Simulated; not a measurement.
# V2O2Cl2, PBE: a self-consistent calculation at fixed positions

Program: an electronic-structure code (development build), plane waves with its own PAW datasets. The cell is a known structure type with other elements put in, at an estimated volume. It was generated, and needn't be a real material.

## Input

Lengths are in Å, energies in eV and positions fractional. Keys for the starting density, mixing and convergence are left out.

```yaml
crystal:
  lattice:
    - [3.601241, 0.0, 0.0]
    - [0.0, 3.591293, 0.0]
    - [0.0, 0.0, 7.630254]
  atoms:
    - { symbol: V, position: [0.0, 0.5, 0.07], spin: 2.0 }
    - { symbol: V, position: [0.5, 0.0, 0.93], spin: -2.0 }
    - { symbol: O, position: [0.0, 0.0, 0.94], spin: 0.0 }
    - { symbol: O, position: [0.5, 0.5, 0.06], spin: 0.0 }
    - { symbol: Cl, position: [0.0, 0.0, 0.3], spin: 0.0 }
    - { symbol: Cl, position: [0.5, 0.5, 0.7], spin: 0.0 }
kpoints:
  mp_grid: { grid: [5, 5, 3], shift: [0.0, 0.0, 0.5] }
magnetization:
  spin_polarized: true
  magnetic_field: 17.46
scf:
  occupations: { method: fermi_dirac, width: 0.1369 }
hamiltonian:
  pseudopotentials: { kind: paw }
  xc: pbe
basis:
  ecutwfc: 420
```

## Result

- Free energy: -9123.2697 eV per cell, -1520.5450 eV per atom (its zero depends on the PAW datasets)
- Energy extrapolated to zero smearing: -9123.2106 eV per cell
- Valence electrons: 52
- k-points at the start of the run: 18
- Spin: collinear
- Total spin moment of the cell: about 0.0 μB

Electrons near each atom are the smooth valence density's integral over a sphere (radii in Å: V 1.40, O 0.95, Cl 1.28). The spheres may overlap, only waves up to 11 Å⁻¹ are summed, and the values aren't ionic charges. The spin moments are the program's own, from other spheres that don't overlap.

| Atom | Electrons | Spin moment, μB |
|---|---|---|
| V 1 | 13.30 | 1.06 |
| V 2 | 13.30 | -1.06 |
| O 3 | 5.89 | 0.04 |
| O 4 | 5.89 | -0.04 |
| Cl 5 | 6.20 | -0.03 |
| Cl 6 | 6.20 | 0.03 |

Long-wave Fourier components of the smooth valence density, as its integral over the cell times exp(-iG·r), in electrons:

| h k l | d, Å | Re | Im |
|---|---|---|---|
| 0 0 1 | 7.630 | 28.1 | 0.00 |
| 0 0 2 | 3.815 | 12.0 | 0.00 |
| 1 0 1 | 3.257 | 0.00 | -11.3 |
| 1 0 -1 | 3.257 | 0.00 | 11.3 |
| 0 1 1 | 3.249 | 0.00 | 3.41 |
| 0 1 -1 | 3.249 | 0.00 | -3.41 |
| 1 0 2 | 2.619 | 0.00 | -2.86 |
| 1 0 -2 | 2.619 | 0.00 | 2.86 |
| 0 1 2 | 2.615 | 0.00 | 20.3 |
| 0 1 -2 | 2.615 | 0.00 | -20.3 |
| 0 0 3 | 2.543 | 11.2 | 0.00 |
| 1 1 0 | 2.543 | -1.40 | 0.00 |
| 1 -1 0 | 2.543 | -1.40 | 0.00 |
| 1 1 1 | 2.413 | -7.00 | 0.00 |

This state isn't known to be the ground state.
